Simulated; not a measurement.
# YbH2, r2SCAN +U: a self-consistent calculation at fixed positions

Program: an electronic-structure code (development build), plane waves with its own PAW datasets. The cell is a known structure type with other elements put in, at an estimated volume. It was generated, and needn't be a real material.

## Input

Lengths are in Å, energies in eV and positions fractional. Keys for the starting density, mixing and convergence are left out.

```yaml
crystal:
  lattice:
    - [0.0, 2.505867, 2.505867]
    - [2.505867, 0.0, 2.505867]
    - [2.505867, 2.505867, 0.0]
  atoms:
    - { symbol: Yb, position: [0.0, 0.0, 0.0] }
    - { symbol: H, position: [0.25, 0.25, 0.25] }
    - { symbol: H, position: [0.75, 0.75, 0.75] }
kpoints:
  mp_grid: { grid: [6, 6, 6], shift: [0.0, 0.0, 0.0] }
magnetization:
  spin_polarized: false
scf:
  occupations: { method: fermi_dirac }
hamiltonian:
  pseudopotentials: { kind: paw }
  xc: r2scan
  hubbard:
    projectors: all-electron-ortho-atomic
    sites: [{ species: Yb, l: f, u_eff: 3.03 }]
basis:
  ecutwfc: 500
```

## Result

- Free energy: -13839.3069 eV per cell, -4613.1023 eV per atom (its zero depends on the PAW datasets)
- Energy extrapolated to zero smearing: -13839.2849 eV per cell
- Valence electrons: 26
- k-points at the start of the run: 16
- Spin: not polarised

Electrons near each atom are the smooth valence density's integral over a sphere (radii in Å: Yb 1.40, H 0.66). The spheres may overlap, only waves up to 11 Å⁻¹ are summed, and the values aren't ionic charges.

| Atom | Electrons |
|---|---|
| Yb 1 | 22.25 |
| H 2 | 0.73 |
| H 3 | 0.73 |

Eigenvalues of the Hubbard occupation matrices (for one spin):

- Yb 1 4f: 0.95 0.98 0.98 0.98 0.99 0.99 0.99

Long-wave Fourier components of the smooth valence density, as the integral over the cell of the density times exp(-iG·r), in electrons:

| h k l | d, Å | Re | Im |
|---|---|---|---|
| 0 0 1 | 2.893 | 16.2 | 0.00 |
| 0 1 0 | 2.893 | 16.2 | 0.00 |
| 1 0 0 | 2.893 | 16.2 | 0.00 |
| 1 1 1 | 2.893 | 16.2 | 0.00 |
| 0 1 1 | 2.506 | 13.2 | 0.00 |
| 1 0 1 | 2.506 | 13.2 | 0.00 |
| 1 1 0 | 2.506 | 13.2 | 0.00 |
| 1 2 1 | 1.772 | 11.2 | 0.00 |
| 2 1 1 | 1.772 | 11.2 | 0.00 |
| 0 1 -1 | 1.772 | 11.2 | 0.00 |
| 1 0 -1 | 1.772 | 11.2 | 0.00 |
| 1 1 2 | 1.772 | 11.2 | 0.00 |
| 1 -1 0 | 1.772 | 11.2 | 0.00 |
| 0 1 2 | 1.511 | 8.09 | 0.00 |

This state isn't known to be the ground state.
